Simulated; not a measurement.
# Tb4Tl2, PBE: a self-consistent calculation at fixed positions

Program: an electronic-structure code (development build), plane waves with its own PAW datasets. The cell matches entry 1527905 of the Crystallography Open Database, at 0.985 times its volume per atom.

## Input

Lengths are in Å, energies in eV and positions fractional. Keys for the starting density, mixing and convergence are left out.

```yaml
crystal:
  lattice:
    - [5.33769534, 0.0, 0.0]
    - [-2.66884767, 4.62258345, 0.0]
    - [0.0, 0.0, 6.65993152]
  atoms:
    - { symbol: Tb, position: [0.0, 0.0, 0.0], spin: 6.0 }
    - { symbol: Tb, position: [0.0, 0.0, 0.5], spin: -6.0 }
    - { symbol: Tl, position: [0.3333, 0.6667, 0.25] }
    - { symbol: Tl, position: [0.6666, 0.3333, 0.75] }
    - { symbol: Tb, position: [0.3333, 0.6667, 0.75], spin: 6.0 }
    - { symbol: Tb, position: [0.6666, 0.3333, 0.25], spin: -6.0 }
kpoints:
  mp_grid: { grid: [4, 4, 3], shift: [0.0, 0.0, 0.0] }
magnetization:
  spin_polarized: true
scf:
  occupations: { method: fermi_dirac }
hamiltonian:
  pseudopotentials: { kind: paw }
  xc: pbe
basis:
  ecutwfc: 420
```

## Result

- Free energy: -62665.1071 eV per cell, -10444.1845 eV per atom (its zero depends on the PAW datasets)
- Energy extrapolated to zero smearing: -62664.6954 eV per cell
- Valence electrons: 102
- k-points at the start of the run: 26
- Spin: collinear
- Total spin moment of the cell: about 0.0 μB

Electrons near each atom are the smooth valence density's integral over a sphere (radii in Å: Tb 1.40, Tl 1.40). The spheres may overlap, only waves up to 11 Å⁻¹ are summed, and the values aren't ionic charges. The spin moments are the program's own, from other spheres that don't overlap.

| Atom | Electrons | Spin moment, μB |
|---|---|---|
| Tb 1 | 16.78 | 5.92 |
| Tb 2 | 16.78 | -5.91 |
| Tl 3 | 11.48 | 0.00 |
| Tl 4 | 11.48 | 0.00 |
| Tb 5 | 16.80 | 5.84 |
| Tb 6 | 16.80 | -5.84 |

Long-wave Fourier components of the smooth valence density, as its integral over the cell times exp(-iG·r), in electrons:

| h k l | d, Å | Re | Im |
|---|---|---|---|
| 0 1 0 | 4.623 | 5.08 | 0.00 |
| 1 0 0 | 4.623 | 5.07 | -0.01 |
| 1 -1 0 | 4.623 | 5.07 | -0.01 |
| 0 1 1 | 3.797 | -8.38 | 0.00 |
| 0 1 -1 | 3.797 | 8.37 | 0.00 |
| 1 0 1 | 3.797 | 8.37 | 0.00 |
| 1 0 -1 | 3.797 | -8.37 | 0.00 |
| 1 -1 1 | 3.797 | -8.38 | 0.00 |
| 1 -1 -1 | 3.797 | 8.37 | 0.01 |
| 0 0 2 | 3.330 | -15.5 | 0.00 |
| 0 1 2 | 2.702 | 37.7 | 0.00 |
| 0 1 -2 | 2.702 | 37.7 | 0.00 |
| 1 0 2 | 2.702 | 37.7 | 0.01 |
| 1 0 -2 | 2.702 | 37.7 | 0.00 |

This state isn't known to be the ground state. An open f shell has many self-consistent states, and a run often ends in a higher one.
